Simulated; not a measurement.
# Ge4Pd4Ce4, PBE: a self-consistent calculation at fixed positions

Program: an electronic-structure code (development build), plane waves with its own PAW datasets. The cell is disordered. It was generated, and needn't be a real material.

## Input

Lengths are in Å, energies in eV and positions fractional. Keys for the starting density, mixing and convergence are left out.

```yaml
crystal:
  lattice:
    - [6.151811, 1.144018, 0.412677]
    - [0.653317, 6.879618, 0.382637]
    - [0.784807, -0.739661, 5.923411]
  atoms:
    - { symbol: Ge, position: [0.125892, 0.286097, 0.365384] }
    - { symbol: Ge, position: [0.546195, 0.97214, 0.658577] }
    - { symbol: Ge, position: [0.148384, 0.216926, 0.734494] }
    - { symbol: Ge, position: [0.732095, 0.769834, 0.2905] }
    - { symbol: Pd, position: [0.238629, 0.839647, 0.769006] }
    - { symbol: Pd, position: [0.844059, 0.06258, 0.802191] }
    - { symbol: Pd, position: [0.275804, 0.502835, 0.571727] }
    - { symbol: Pd, position: [0.934161, 0.444437, 0.07898] }
    - { symbol: Ce, position: [0.770397, 0.566611, 0.675719] }
    - { symbol: Ce, position: [0.419, 0.366163, 0.982575] }
    - { symbol: Ce, position: [0.281164, 0.870698, 0.239475] }
    - { symbol: Ce, position: [0.727134, 0.189359, 0.350347] }
kpoints:
  mp_grid: { grid: [3, 3, 3], shift: [0.5, 0.5, 0.0] }
magnetization:
  spin_polarized: false
scf:
  occupations: { method: fermi_dirac }
  lower_state_search: "off"
hamiltonian:
  pseudopotentials: { kind: paw }
  xc: pbe
basis:
  ecutwfc: 420
```

## Result

- Free energy: -71376.1491 eV per cell, -5948.0124 eV per atom (its zero depends on the PAW datasets)
- Energy extrapolated to zero smearing: -71375.7483 eV per cell
- Valence electrons: 176
- k-points at the start of the run: 14
- Spin: not polarised

Electrons near each atom are the smooth valence density's integral over a sphere (radii in Å: Ge 1.40, Pd 1.40, Ce 1.40). The spheres may overlap, only waves up to 11 Å⁻¹ are summed, and the values aren't ionic charges.

| Atom | Electrons |
|---|---|
| Ge 1 | 13.65 |
| Ge 2 | 13.50 |
| Ge 3 | 13.54 |
| Ge 4 | 13.21 |
| Pd 5 | 17.59 |
| Pd 6 | 17.50 |
| Pd 7 | 17.55 |
| Pd 8 | 17.58 |
| Ce 9 | 9.52 |
| Ce 10 | 9.53 |
| Ce 11 | 9.39 |
| Ce 12 | 9.55 |

Long-wave Fourier components of the smooth valence density, as the integral over the cell of the density times exp(-iG·r), in electrons:

| h k l | d, Å | Re | Im |
|---|---|---|---|
| 0 1 0 | 6.610 | 1.06 | -13.0 |
| 1 0 0 | 5.911 | 15.0 | -10.2 |
| 0 0 1 | 5.898 | -12.7 | 24.5 |
| 1 1 0 | 5.229 | -14.9 | -9.73 |
| 0 1 -1 | 4.659 | -2.30 | -22.1 |
| 1 0 1 | 4.649 | 26.6 | 6.56 |
| 0 1 1 | 4.181 | -1.17 | 16.4 |
| 1 1 1 | 4.090 | 2.96 | 10.6 |
| 1 -1 0 | 3.879 | -7.18 | 29.3 |
| 1 0 -1 | 3.822 | -5.24 | 13.9 |
| 1 1 -1 | 3.757 | 16.2 | -27.1 |
| 1 -1 1 | 3.568 | -14.5 | -21.2 |
| 1 2 0 | 3.328 | 19.6 | 6.19 |
| 0 2 0 | 3.305 | 5.43 | 19.4 |

This state isn't known to be the ground state. Spin polarisation was switched off, and a magnetic state may lie much lower.
